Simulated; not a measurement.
# LiBr, PBE: a self-consistent calculation at fixed positions

Program: an electronic-structure code (development build), plane waves with its own PAW datasets. The cell matches entry 9008664 of the Crystallography Open Database, at 1.007 times its volume per atom.

## Input

Lengths are in Å, energies in eV and positions fractional. Keys for the starting density, mixing and convergence are left out.

```yaml
crystal:
  lattice:
    - [0.0, 2.756927, 2.756927]
    - [2.756927, 0.0, 2.756927]
    - [2.756927, 2.756927, 0.0]
  atoms:
    - { symbol: Li, position: [0.0, 0.0, 0.0] }
    - { symbol: Br, position: [0.5, 0.5, 0.5] }
kpoints:
  mp_grid: { grid: [6, 6, 6], shift: [0.0, 0.0, 0.0] }
magnetization:
  spin_polarized: false
scf:
  occupations: { method: cold, width: 0.0759 }
  lower_state_search: "off"
hamiltonian:
  pseudopotentials: { kind: paw }
  xc: pbe
basis:
  ecutwfc: 420
```

## Result

- Free energy: -2990.9591 eV per cell, -1495.4796 eV per atom (its zero depends on the PAW datasets)
- Energy extrapolated to zero smearing: -2990.9591 eV per cell
- Valence electrons: 10
- k-points at the start of the run: 16
- Spin: not polarised

Electrons near each atom are the smooth valence density's integral over a sphere (radii in Å: Li 1.40, Br 1.40). The spheres may overlap, only waves up to 11 Å⁻¹ are summed, and the values aren't ionic charges.

| Atom | Electrons |
|---|---|
| Li 1 | 2.52 |
| Br 2 | 6.13 |

Long-wave Fourier components of the smooth valence density, as its integral over the cell times exp(-iG·r), in electrons:

| h k l | d, Å | Re | Im |
|---|---|---|---|
| 0 0 1 | 3.183 | -1.35 | 0.00 |
| 0 1 0 | 3.183 | -1.35 | 0.00 |
| 1 0 0 | 3.183 | -1.35 | 0.00 |
| 1 1 1 | 3.183 | -1.35 | 0.00 |
| 0 1 1 | 2.757 | 4.14 | 0.00 |
| 1 0 1 | 2.757 | 4.14 | 0.00 |
| 1 1 0 | 2.757 | 4.14 | 0.00 |
| 1 2 1 | 1.949 | 2.11 | 0.00 |
| 2 1 1 | 1.949 | 2.11 | 0.00 |
| 0 1 -1 | 1.949 | 2.11 | 0.00 |
| 1 0 -1 | 1.949 | 2.11 | 0.00 |
| 1 1 2 | 1.949 | 2.11 | 0.00 |
| 1 -1 0 | 1.949 | 2.11 | 0.00 |
| 0 1 2 | 1.663 | 1.25 | 0.00 |

This state isn't known to be the ground state.
